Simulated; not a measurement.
# Sn2Ag4O8, r2SCAN: a self-consistent calculation at fixed positions

Program: an electronic-structure code (development build), plane waves with its own PAW datasets. The cell is a known structure type with other elements put in, then strained and with its atoms displaced. It was generated, and needn't be a real material.

## Input

Lengths are in Å, energies in eV and positions fractional. Keys for the starting density, mixing and convergence are left out.

```yaml
crystal:
  lattice:
    - [0.122689, 4.798576, 4.847938]
    - [4.900775, -0.001353, 4.97198]
    - [4.763651, 4.785495, 0.13577]
  atoms:
    - { symbol: Sn, position: [0.060695, 0.973324, 0.006117] }
    - { symbol: Sn, position: [0.25854, 0.25097, 0.238595] }
    - { symbol: Ag, position: [0.615984, 0.616431, 0.625434] }
    - { symbol: Ag, position: [0.130977, 0.609546, 0.652849] }
    - { symbol: Ag, position: [0.65353, 0.621244, 0.112058] }
    - { symbol: Ag, position: [0.622868, 0.133629, 0.621857] }
    - { symbol: O, position: [0.366243, 0.335798, 0.406262] }
    - { symbol: O, position: [0.344272, 0.892165, 0.881372] }
    - { symbol: O, position: [0.386723, 0.36133, 0.861309] }
    - { symbol: O, position: [0.883222, 0.367845, 0.873426] }
    - { symbol: O, position: [0.888409, 0.360461, 0.373811] }
    - { symbol: O, position: [0.89915, 0.860183, 0.912375] }
    - { symbol: O, position: [0.361076, 0.896111, 0.378213] }
    - { symbol: O, position: [0.869289, 0.932611, 0.312169] }
kpoints:
  mp_grid: { grid: [4, 3, 4], shift: [0.0, 0.5, 0.0] }
magnetization:
  spin_polarized: false
scf:
  occupations: { method: methfessel_paxton, width: 0.1988 }
  lower_state_search: "off"
hamiltonian:
  pseudopotentials: { kind: paw }
  xc: r2scan
basis:
  ecutwfc: 500
```

## Result

- Free energy: -47022.0153 eV per cell, -3358.7154 eV per atom (its zero depends on the PAW datasets)
- Energy extrapolated to zero smearing: -47022.0025 eV per cell
- Valence electrons: 152
- k-points at the start of the run: 26
- Spin: not polarised

Electrons near each atom are the smooth valence density's integral over a sphere (radii in Å: Sn 1.40, Ag 1.40, O 0.95). The spheres may overlap, only waves up to 11 Å⁻¹ are summed, and the values aren't ionic charges.

| Atom | Electrons |
|---|---|
| Sn 1 | 14.21 |
| Sn 2 | 12.46 |
| Ag 3 | 17.73 |
| Ag 4 | 17.76 |
| Ag 5 | 17.73 |
| Ag 6 | 17.76 |
| O 7 | 5.53 |
| O 8 | 6.04 |
| O 9 | 5.59 |
| O 10 | 5.46 |
| O 11 | 5.56 |
| O 12 | 5.50 |
| O 13 | 5.54 |
| O 14 | 5.73 |

Long-wave Fourier components of the smooth valence density, as its integral over the cell times exp(-iG·r), in electrons:

| h k l | d, Å | Re | Im |
|---|---|---|---|
| 0 1 0 | 5.644 | -11.2 | 7.29 |
| 1 1 1 | 5.642 | -14.2 | -9.48 |
| 1 0 0 | 5.453 | -10.3 | 6.57 |
| 0 0 1 | 5.433 | -6.70 | 13.1 |
| 1 1 0 | 4.837 | -0.63 | -1.96 |
| 1 0 1 | 4.793 | 10.8 | -4.84 |
| 0 1 1 | 4.766 | -0.27 | 0.67 |
| 1 2 1 | 3.490 | 18.3 | -3.15 |
| 2 1 1 | 3.409 | 16.3 | -8.27 |
| 0 1 -1 | 3.400 | 17.6 | 14.8 |
| 1 -1 0 | 3.385 | 15.9 | -8.95 |
| 1 1 2 | 3.374 | 17.7 | -7.63 |
| 1 0 -1 | 3.307 | 17.2 | 1.95 |
| 2 2 1 | 2.956 | 26.6 | -26.0 |

This state isn't known to be the ground state.
